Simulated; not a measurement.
# Ni2TaGaHoI2, r2SCAN +U: a self-consistent calculation at fixed positions

Program: an electronic-structure code (development build), plane waves with its own PAW datasets. The cell is a stack of two films. It was generated, and needn't be a real material.

## Input

Lengths are in Å, energies in eV and positions fractional. Keys for the starting density, mixing and convergence are left out.

```yaml
crystal:
  lattice:
    - [4.158558, -0.003963, 0.012136]
    - [-2.082711, 3.590278, 0.002149]
    - [0.031405, 0.024553, 10.754764]
  atoms:
    - { symbol: Ni, position: [0.030445, 0.380484, 0.262393], spin: 2.0 }
    - { symbol: Ni, position: [0.338963, 0.007918, 0.113419], spin: 2.0 }
    - { symbol: Ta, position: [0.015822, 0.322426, 0.03002] }
    - { symbol: Ga, position: [0.727442, 0.699736, 0.171174] }
    - { symbol: Ho, position: [0.836095, 0.305723, 0.6602], spin: 4.0 }
    - { symbol: I, position: [0.092778, 0.846882, 0.472746] }
    - { symbol: I, position: [0.439173, 0.536181, 0.827089] }
kpoints:
  mp_grid: { grid: [5, 5, 2], shift: [0.0, 0.0, 0.5] }
magnetization:
  spin_polarized: true
scf:
  occupations: { method: fermi_dirac, width: 0.0636 }
hamiltonian:
  pseudopotentials: { kind: paw }
  xc: r2scan
  hubbard:
    projectors: all-electron-ortho-atomic
    sites:
      - { species: Ho, l: f, u: 6.91, j: 0.69 }
      - { species: Ni, l: d, u: 4.14, j: 0.45 }
basis:
  ecutwfc: 500
```

## Result

- Free energy: -51811.7314 eV per cell, -7401.6759 eV per atom (its zero depends on the PAW datasets)
- Energy extrapolated to zero smearing: -51811.7125 eV per cell
- Valence electrons: 117
- k-points at the start of the run: 25
- Spin: collinear
- Total spin moment of the cell: about 4.7 μB

Electrons near each atom are the smooth valence density's integral over a sphere (radii in Å: Ni 1.38, Ta 1.40, Ga 1.40, Ho 1.40, I 1.40). The spheres may overlap, only waves up to 11 Å⁻¹ are summed, and the values aren't ionic charges. The spin moments are the program's own, from other spheres that don't overlap.

| Atom | Electrons | Spin moment, μB |
|---|---|---|
| Ni 1 | 17.43 | 0.96 |
| Ni 2 | 18.05 | 0.17 |
| Ta 3 | 11.22 | 0.12 |
| Ga 4 | 12.37 | 0.01 |
| Ho 5 | 19.17 | 3.04 |
| I 6 | 15.16 | 0.00 |
| I 7 | 15.31 | 0.00 |

Long-wave Fourier components of the smooth valence density, as its integral over the cell times exp(-iG·r), in electrons:

| h k l | d, Å | Re | Im |
|---|---|---|---|
| 0 0 1 | 10.755 | 10.8 | -13.9 |
| 0 0 2 | 5.377 | -12.8 | -26.9 |
| 1 -1 0 | 3.601 | -14.0 | 2.40 |
| 1 0 0 | 3.595 | 19.6 | -4.04 |
| 0 1 0 | 3.588 | -12.3 | -10.5 |
| 0 0 3 | 3.585 | -14.4 | -6.93 |
| 1 -1 1 | 3.418 | 2.31 | 9.06 |
| 1 0 1 | 3.417 | -28.9 | -21.5 |
| 1 -1 -1 | 3.412 | 15.8 | 7.24 |
| 0 1 1 | 3.409 | 6.17 | -13.2 |
| 1 0 -1 | 3.402 | -7.86 | 5.53 |
| 0 1 -1 | 3.399 | -9.09 | 8.26 |
| 1 0 2 | 2.999 | 14.5 | -16.4 |
| 1 -1 2 | 2.996 | -10.2 | -2.28 |

This state isn't known to be the ground state. An open f shell has many self-consistent states, and a run often ends in a higher one.
